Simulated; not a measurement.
# O2AgCu, a composed functional: a self-consistent calculation at fixed positions

Program: an electronic-structure code (development build), plane waves with its own PAW datasets. The cell matches entry 1509289 of the Crystallography Open Database, at 1.013 times its volume per atom.

## Input

Lengths are in Å, energies in eV and positions fractional. Keys for the starting density, mixing and convergence are left out.

```yaml
crystal:
  lattice:
    - [3.05083052, 1.41042412, 0.0]
    - [3.05083052, -1.41042412, 0.0]
    - [1.82130906, 0.0, -5.60973998]
  atoms:
    - { symbol: O, position: [0.1457, 0.1457, 0.301] }
    - { symbol: O, position: [0.8543, 0.8543, 0.699] }
    - { symbol: Ag, position: [0.0, 0.0, 0.0] }
    - { symbol: Cu, position: [0.5, 0.5, 0.5], spin: 1.0 }
kpoints:
  mp_grid: { grid: [4, 4, 2], shift: [0, 0, 0] }
magnetization:
  spin_polarized: true
scf:
  occupations: { method: fermi_dirac, width: 0.0977 }
hamiltonian:
  pseudopotentials: { kind: paw }
  xc:
    exchange: pbe
    correlation: pbe
    exx: { coeff: 0.17, omega: 0.228 }
basis:
  ecutwfc: 420
```

## Result

The hybrid ran on the mesh above. Its free energy and density were then corrected to a 7×7×3 mesh, by adding the change that a PBE run showed between the two meshes.

- Free energy: -15347.7529 eV per cell, -3836.9382 eV per atom (its zero depends on the PAW datasets)
- Valence electrons: 50
- k-points at the start of the run: 14
- Spin: collinear, with every site's spin moment under 0.01 μB

Electrons near each atom are the smooth valence density's integral over a sphere (radii in Å: O 0.95, Ag 1.40, Cu 1.40). The spheres may overlap, only waves up to 11 Å⁻¹ are summed, and the values aren't ionic charges.

| Atom | Electrons |
|---|---|
| O 1 | 5.61 |
| O 2 | 5.61 |
| Ag 3 | 17.97 |
| Cu 4 | 19.47 |

Long-wave Fourier components of the smooth valence density, as its integral over the cell times exp(-iG·r), in electrons:

| h k l | d, Å | Re | Im |
|---|---|---|---|
| 0 0 1 | 5.610 | -4.11 | 0.00 |
| 1 1 1 | 2.980 | -9.05 | 0.00 |
| 1 1 0 | 2.902 | 24.3 | 0.00 |
| 0 0 2 | 2.805 | 19.2 | 0.00 |
| 0 1 0 | 2.537 | 2.50 | 0.00 |
| 1 0 0 | 2.537 | 2.50 | 0.00 |
| 0 1 1 | 2.438 | 16.5 | 0.00 |
| 1 0 1 | 2.438 | 16.5 | 0.00 |
| 1 1 2 | 2.425 | 29.4 | 0.00 |
| 1 1 -1 | 2.303 | 4.55 | 0.00 |
| 0 1 -1 | 2.203 | 25.5 | 0.00 |
| 1 0 -1 | 2.203 | 25.5 | 0.00 |
| 1 0 2 | 2.022 | -2.94 | 0.00 |
| 0 1 2 | 2.022 | -2.94 | 0.00 |

This state isn't known to be the ground state.
